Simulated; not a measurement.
# FeSe4SnCu2, PBE +U with spin-orbit coupling: a self-consistent calculation at fixed positions

Program: an electronic-structure code (development build), plane waves with its own PAW datasets. The cell is a known structure type with other elements put in, then strained and with its atoms displaced. It was generated, and needn't be a real material.

## Input

Lengths are in Å, energies in eV and positions fractional. Keys for the starting density, mixing and convergence are left out.

```yaml
crystal:
  lattice:
    - [0.024665, 5.533129, -0.027857]
    - [5.81825, 0.024665, -0.085719]
    - [3.007021, 2.806704, -5.886892]
  atoms:
    - { symbol: Fe, position: [0.978141, 0.006242, 0.999896], spin: 4, spin_axis: [0.41871, 0.39082, -0.81972] }
    - { symbol: Se, position: [0.376329, 0.375581, 0.743902] }
    - { symbol: Se, position: [0.652286, 0.107542, 0.280179] }
    - { symbol: Se, position: [0.898758, 0.897276, 0.752525] }
    - { symbol: Se, position: [0.115403, 0.618289, 0.267694] }
    - { symbol: Sn, position: [0.480225, 0.496571, 0.005643] }
    - { symbol: Cu, position: [0.73132, 0.257721, 0.506137], spin: 1, spin_axis: [0.41871, 0.39082, -0.81972] }
    - { symbol: Cu, position: [0.243597, 0.755236, 0.495532], spin: 1, spin_axis: [0.41871, 0.39082, -0.81972] }
kpoints:
  mp_grid: { grid: [4, 4, 3], shift: [0.5, 0.0, 0.0] }
magnetization:
  noncollinear: true
  spin_orbit: true
scf:
  occupations: { method: fermi_dirac }
hamiltonian:
  pseudopotentials: { kind: paw_fr }
  xc: pbe
  hubbard:
    projectors: all-electron-ortho-atomic
    sites:
      - { species: Cu, l: d, u_eff: 6.25 }
      - { species: Fe, l: d, u_eff: 2.76 }
basis:
  ecutwfc: 420
```

## Result

- Free energy: -45634.7116 eV per cell, -5704.3390 eV per atom (its zero depends on the PAW datasets)
- Energy extrapolated to zero smearing: -45634.7068 eV per cell
- Valence electrons: 132
- k-points at the start of the run: 48
- Spin: spinor wavefunctions
- Total spin moment of the cell: about (3.9, 0.5, 0.3) μB

Electrons near each atom are the smooth valence density's integral over a sphere (radii in Å: Fe 1.40, Se 1.40, Sn 1.40, Cu 1.40). The spheres may overlap, only waves up to 11 Å⁻¹ are summed, and the values aren't ionic charges. The spin moments are the program's own, under a smooth weight round each atom that overlaps its neighbours', so an atom can show some of a neighbour's spin and they needn't add up to the total.

| Atom | Electrons | Spin moment (x, y, z), μB |
|---|---|---|
| Fe 1 | 15.32 | 3.19, 0.38, 0.24 |
| Se 2 | 15.15 | 0.05, 0.01, 0.00 |
| Se 3 | 15.13 | 0.06, 0.01, 0.01 |
| Se 4 | 15.15 | 0.07, 0.01, 0.01 |
| Se 5 | 15.14 | 0.04, 0.01, 0.00 |
| Sn 6 | 12.22 | 0.01, 0.00, 0.00 |
| Cu 7 | 18.68 | 0.04, 0.00, 0.00 |
| Cu 8 | 18.53 | 0.03, 0.00, 0.00 |

Eigenvalues of the Hubbard occupation matrices (spin and orbital together):

- Fe 1 3d: 0.07 0.11 0.17 0.19 0.94 0.98 0.99 0.99 0.99 1.00
- Cu 7 3d: 0.98 0.98 0.98 0.99 0.99 0.99 0.99 0.99 0.99 0.99
- Cu 8 3d: 0.98 0.99 0.99 0.99 0.99 0.99 0.99 0.99 0.99 0.99

Long-wave Fourier components of the smooth valence density, as its integral over the cell times exp(-iG·r), in electrons:

| h k l | d, Å | Re | Im |
|---|---|---|---|
| 0 0 1 | 5.828 | -13.7 | 0.10 |
| 0 1 1 | 5.266 | 6.04 | 1.44 |
| 0 1 0 | 5.144 | 4.36 | -1.48 |
| 1 0 1 | 5.017 | 7.23 | -0.82 |
| 1 0 0 | 4.980 | 5.06 | 1.08 |
| 1 1 1 | 4.026 | -9.65 | 1.52 |
| 1 -1 0 | 3.992 | -9.24 | 2.53 |
| 1 1 2 | 3.356 | 42.0 | -42.2 |
| 1 -1 -1 | 3.314 | 50.5 | -39.1 |
| 0 1 2 | 3.276 | -0.03 | 2.72 |
| 1 -1 1 | 3.273 | 56.6 | 50.7 |
| 1 1 0 | 3.271 | 53.6 | 48.9 |
| 1 0 2 | 3.194 | -1.88 | 1.48 |
| 0 1 -1 | 3.188 | 0.38 | -0.66 |

This state isn't known to be the ground state.
